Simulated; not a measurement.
# NaO2Fe, a composed functional: a self-consistent calculation at fixed positions

Program: an electronic-structure code (development build), plane waves with its own PAW datasets. The cell is a known structure type with other elements put in, at an estimated volume. It was generated, and needn't be a real material.

## Input

Lengths are in Å, energies in eV and positions fractional. Keys for the starting density, mixing and convergence are left out.

```yaml
crystal:
  lattice:
    - [3.10535, 0.0, 0.0]
    - [-1.552675, 2.689315, 0.0]
    - [0.0, -1.792873, 5.189618]
  atoms:
    - { symbol: Na, position: [0.0, 0.0, 0.0] }
    - { symbol: O, position: [0.234, 0.468, 0.702] }
    - { symbol: O, position: [0.766, 0.532, 0.298] }
    - { symbol: Fe, position: [0.5, 0.0, 0.5], spin: 4.0 }
kpoints:
  mp_grid: { grid: [7, 7, 4], shift: [0, 0, 0] }
magnetization:
  spin_polarized: true
scf:
  occupations: { method: cold, width: 0.2082 }
hamiltonian:
  pseudopotentials: { kind: paw }
  xc:
    exchange: pbe
    correlation: pbe
    exx: { coeff: 0.261, omega: 0.325 }
basis:
  ecutwfc: 420
```

## Result

- Free energy: -7101.7582 eV per cell, -1775.4395 eV per atom (its zero depends on the PAW datasets)
- Energy extrapolated to zero smearing: -7101.7582 eV per cell
- Valence electrons: 37
- k-points at the start of the run: 60
- Spin: collinear
- Total spin moment of the cell: about 5.0 μB

Electrons near each atom are the smooth valence density's integral over a sphere (radii in Å: Na 1.40, O 0.95, Fe 1.40). The spheres may overlap, only waves up to 11 Å⁻¹ are summed, and the values aren't ionic charges. The spin moments are the program's own, from other spheres that don't overlap.

| Atom | Electrons | Spin moment, μB |
|---|---|---|
| Na 1 | 8.54 | 0.00 |
| O 2 | 5.73 | 0.32 |
| O 3 | 5.73 | 0.32 |
| Fe 4 | 15.49 | 4.08 |

Long-wave Fourier components of the smooth valence density, as its integral over the cell times exp(-iG·r), in electrons:

| h k l | d, Å | Re | Im |
|---|---|---|---|
| 0 0 1 | 5.190 | -9.18 | 0.00 |
| 0 1 -1 | 2.650 | -3.16 | 0.00 |
| 1 0 0 | 2.650 | -3.16 | 0.00 |
| 1 -1 0 | 2.650 | -3.16 | 0.00 |
| 0 0 2 | 2.595 | 9.74 | 0.00 |
| 0 1 0 | 2.542 | 8.39 | 0.00 |
| 1 0 -1 | 2.542 | 8.39 | 0.00 |
| 1 -1 1 | 2.542 | 8.39 | 0.00 |
| 0 1 -2 | 2.212 | 21.2 | 0.00 |
| 1 0 1 | 2.212 | 21.2 | 0.00 |
| 1 -1 -1 | 2.212 | 21.2 | 0.00 |
| 0 1 1 | 2.035 | -0.10 | 0.00 |
| 1 0 -2 | 2.035 | -0.10 | 0.00 |
| 1 -1 2 | 2.035 | -0.10 | 0.00 |

This state isn't known to be the ground state.
